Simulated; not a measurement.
# Se2CuSc, r2SCAN +U: a self-consistent calculation at fixed positions

Program: an electronic-structure code (development build), plane waves with its own PAW datasets. The cell is a known structure type with other elements put in, at an estimated volume. It was generated, and needn't be a real material.

## Input

Lengths are in Å, energies in eV and positions fractional. Keys for the starting density, mixing and convergence are left out.

```yaml
crystal:
  lattice:
    - [1.946132, 3.370797, 0.0]
    - [-1.946132, 3.370797, 0.0]
    - [0.0, 0.0, 6.357653]
  atoms:
    - { symbol: Se, position: [0.3333, 0.3334, 0.776] }
    - { symbol: Se, position: [0.6667, 0.6666, 0.2542] }
    - { symbol: Cu, position: [0.3333, 0.3334, 0.4126] }
    - { symbol: Sc, position: [0.0, 0.0, 0.0] }
kpoints:
  mp_grid: { grid: [5, 5, 3], shift: [0.0, 0.0, 0.5] }
magnetization:
  spin_polarized: false
scf:
  occupations: { method: fermi_dirac }
  lower_state_search: "off"
hamiltonian:
  pseudopotentials: { kind: paw }
  xc: r2scan
  hubbard:
    projectors: all-electron-ortho-atomic
    sites: [{ species: Cu, l: d, u: 4.37, j: 0.71 }]
basis:
  ecutwfc: 500
```

## Result

- Free energy: -19732.9091 eV per cell, -4933.2273 eV per atom (its zero depends on the PAW datasets)
- Energy extrapolated to zero smearing: -19732.9089 eV per cell
- Valence electrons: 62
- k-points at the start of the run: 24
- Spin: not polarised

Electrons near each atom are the smooth valence density's integral over a sphere (radii in Å: Se 1.40, Cu 1.40, Sc 1.40). The spheres may overlap, only waves up to 11 Å⁻¹ are summed, and the values aren't ionic charges.

| Atom | Electrons |
|---|---|
| Se 1 | 15.21 |
| Se 2 | 15.26 |
| Cu 3 | 18.59 |
| Sc 4 | 9.48 |

Eigenvalues of the Hubbard occupation matrices (for one spin):

- Cu 3 3d: 0.98 0.99 0.99 0.99 0.99

Long-wave Fourier components of the smooth valence density, as its integral over the cell times exp(-iG·r), in electrons:

| h k l | d, Å | Re | Im |
|---|---|---|---|
| 0 0 1 | 6.358 | -3.84 | -9.38 |
| 0 1 0 | 3.371 | -12.6 | -13.3 |
| 1 0 0 | 3.371 | -12.6 | -13.3 |
| 1 1 0 | 3.371 | -12.6 | 13.3 |
| 0 0 2 | 3.179 | -8.65 | 17.6 |
| 0 1 1 | 2.978 | 23.7 | 12.9 |
| 0 1 -1 | 2.978 | -0.47 | 5.09 |
| 1 0 1 | 2.978 | 23.7 | 12.9 |
| 1 0 -1 | 2.978 | -0.48 | 5.09 |
| 1 1 1 | 2.978 | -0.48 | -5.09 |
| 1 1 -1 | 2.978 | 23.7 | -12.9 |
| 0 1 2 | 2.313 | 22.7 | -12.7 |
| 0 1 -2 | 2.313 | -1.30 | 1.92 |
| 1 0 2 | 2.313 | 22.7 | -12.7 |

This state isn't known to be the ground state.
